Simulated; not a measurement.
# NdSe, PBE: a self-consistent calculation at fixed positions

Program: an electronic-structure code (development build), plane waves with its own PAW datasets. The cell is a known structure type with other elements put in, at an estimated volume. It was generated, and needn't be a real material.

## Input

Lengths are in Å, energies in eV and positions fractional. Keys for the starting density, mixing and convergence are left out.

```yaml
crystal:
  lattice:
    - [0.0, 3.097174, 3.097174]
    - [3.097174, 0.0, 3.097174]
    - [3.097174, 3.097174, 0.0]
  atoms:
    - { symbol: Nd, position: [0.0, 0.0, 0.0] }
    - { symbol: Se, position: [0.5, 0.5, 0.5] }
kpoints:
  mp_grid: { grid: [5, 5, 5], shift: [0.0, 0.0, 0.0] }
magnetization:
  spin_polarized: false
scf:
  occupations: { method: gaussian, width: 0.0418 }
  lower_state_search: "off"
hamiltonian:
  pseudopotentials: { kind: paw }
  xc: pbe
basis:
  ecutwfc: 420
```

## Result

- Free energy: -12801.7921 eV per cell, -6400.8960 eV per atom (its zero depends on the PAW datasets)
- Energy extrapolated to zero smearing: -12801.7726 eV per cell
- Valence electrons: 30
- k-points at the start of the run: 10
- Spin: not polarised

Electrons near each atom are the smooth valence density's integral over a sphere (radii in Å: Nd 1.40, Se 1.40). The spheres may overlap, only waves up to 11 Å⁻¹ are summed, and the values aren't ionic charges.

| Atom | Electrons |
|---|---|
| Nd 1 | 11.49 |
| Se 2 | 15.09 |

Long-wave Fourier components of the smooth valence density, as its integral over the cell times exp(-iG·r), in electrons:

| h k l | d, Å | Re | Im |
|---|---|---|---|
| 0 0 1 | 3.576 | -4.15 | 0.00 |
| 0 1 0 | 3.576 | -4.15 | 0.00 |
| 1 0 0 | 3.576 | -4.15 | 0.00 |
| 1 1 1 | 3.576 | -4.15 | 0.00 |
| 0 1 1 | 3.097 | 17.9 | 0.00 |
| 1 0 1 | 3.097 | 17.9 | 0.00 |
| 1 1 0 | 3.097 | 17.9 | 0.00 |
| 1 2 1 | 2.190 | 12.5 | 0.00 |
| 2 1 1 | 2.190 | 12.5 | 0.00 |
| 0 1 -1 | 2.190 | 12.5 | 0.00 |
| 1 0 -1 | 2.190 | 12.5 | 0.00 |
| 1 1 2 | 2.190 | 12.5 | 0.00 |
| 1 -1 0 | 2.190 | 12.5 | 0.00 |
| 0 1 2 | 1.868 | -4.49 | 0.00 |

A later search on this cell and these settings reached a state 16 meV per atom lower, so the state above isn't the ground state.
